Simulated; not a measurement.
# Sb2O12Eu2Ba4, PBE: a self-consistent calculation at fixed positions

Program: an electronic-structure code (development build), plane waves with its own PAW datasets. The cell is a slab in vacuum. It was generated, and needn't be a real material.

## Input

Lengths are in Å, energies in eV and positions fractional. Keys for the starting density, mixing and convergence are left out.

```yaml
crystal:
  lattice:
    - [5.913757, 0.0, 0.0]
    - [2.778649, 5.238773, 0.0]
    - [0.0, 0.0, 19.729528]
  atoms:
    - { symbol: Sb, position: [0.176821, 0.218384, 0.151998] }
    - { symbol: Sb, position: [0.477617, 0.543987, 0.395911] }
    - { symbol: O, position: [0.508763, 0.050919, 0.201304] }
    - { symbol: O, position: [0.775166, 0.396282, 0.445981] }
    - { symbol: O, position: [0.352843, 0.394034, 0.103726] }
    - { symbol: O, position: [0.655939, 0.717401, 0.334874] }
    - { symbol: O, position: [0.895463, 0.372217, 0.098927] }
    - { symbol: O, position: [0.204545, 0.70409, 0.325965] }
    - { symbol: O, position: [0.035177, 0.052909, 0.192123] }
    - { symbol: O, position: [0.304339, 0.36841, 0.454531] }
    - { symbol: O, position: [0.026159, 0.543661, 0.210335] }
    - { symbol: O, position: [0.318969, 0.87721, 0.443876] }
    - { symbol: O, position: [0.338293, 0.88296, 0.095089] }
    - { symbol: O, position: [0.67, 0.227623, 0.324032] }
    - { symbol: Eu, position: [0.493342, 0.571595, 0.021515] }
    - { symbol: Eu, position: [0.833752, 0.883354, 0.266282] }
    - { symbol: Ba, position: [0.474447, 0.581532, 0.209436] }
    - { symbol: Ba, position: [0.826397, 0.872218, 0.45876] }
    - { symbol: Ba, position: [0.859267, 0.859306, 0.088803] }
    - { symbol: Ba, position: [0.181766, 0.205085, 0.330401] }
kpoints:
  mp_grid: { grid: [4, 4, 1], shift: [0.5, 0.0, 0.0] }
magnetization:
  spin_polarized: false
scf:
  occupations: { method: fermi_dirac }
  lower_state_search: "off"
hamiltonian:
  pseudopotentials: { kind: paw }
  xc: pbe
basis:
  ecutwfc: 420
```

## Result

- Free energy: -61107.3177 eV per cell, -3055.3659 eV per atom (its zero depends on the PAW datasets)
- Energy extrapolated to zero smearing: -61106.4181 eV per cell
- Valence electrons: 176
- k-points at the start of the run: 8
- Spin: not polarised

Electrons near each atom are the smooth valence density's integral over a sphere (radii in Å: Sb 1.40, O 0.95, Eu 1.40, Ba 1.40). The spheres may overlap, only waves up to 11 Å⁻¹ are summed, and the values aren't ionic charges.

| Atom | Electrons |
|---|---|
| Sb 1 | 14.58 |
| Sb 2 | 13.84 |
| O 3 | 5.74 |
| O 4 | 5.67 |
| O 5 | 5.69 |
| O 6 | 5.64 |
| O 7 | 5.78 |
| O 8 | 5.70 |
| O 9 | 5.88 |
| O 10 | 5.49 |
| O 11 | 5.73 |
| O 12 | 5.58 |
| O 13 | 5.69 |
| O 14 | 5.64 |
| Eu 15 | 14.87 |
| Eu 16 | 15.18 |
| Ba 17 | 7.43 |
| Ba 18 | 7.29 |
| Ba 19 | 7.36 |
| Ba 20 | 7.37 |

Long-wave Fourier components of the smooth valence density, as its integral over the cell times exp(-iG·r), in electrons:

| h k l | d, Å | Re | Im |
|---|---|---|---|
| 0 0 1 | 19.730 | 2.56 | -115 |
| 0 0 2 | 9.865 | -6.63 | -2.58 |
| 0 0 3 | 6.577 | -5.00 | -33.4 |
| 0 1 0 | 5.239 | -11.7 | 8.95 |
| 1 0 0 | 5.224 | -13.9 | -5.90 |
| 1 1 0 | 5.074 | 11.7 | -2.15 |
| 0 1 1 | 5.063 | 1.37 | -5.66 |
| 0 1 -1 | 5.063 | -4.77 | -1.79 |
| 1 0 1 | 5.050 | -1.67 | -8.16 |
| 1 0 -1 | 5.050 | 4.66 | -7.50 |
| 0 0 4 | 4.932 | -5.46 | 7.24 |
| 1 1 1 | 4.915 | 0.81 | -7.99 |
| 1 1 -1 | 4.915 | -5.48 | -9.59 |
| 0 1 2 | 4.627 | -35.1 | -5.78 |

This state isn't known to be the ground state.
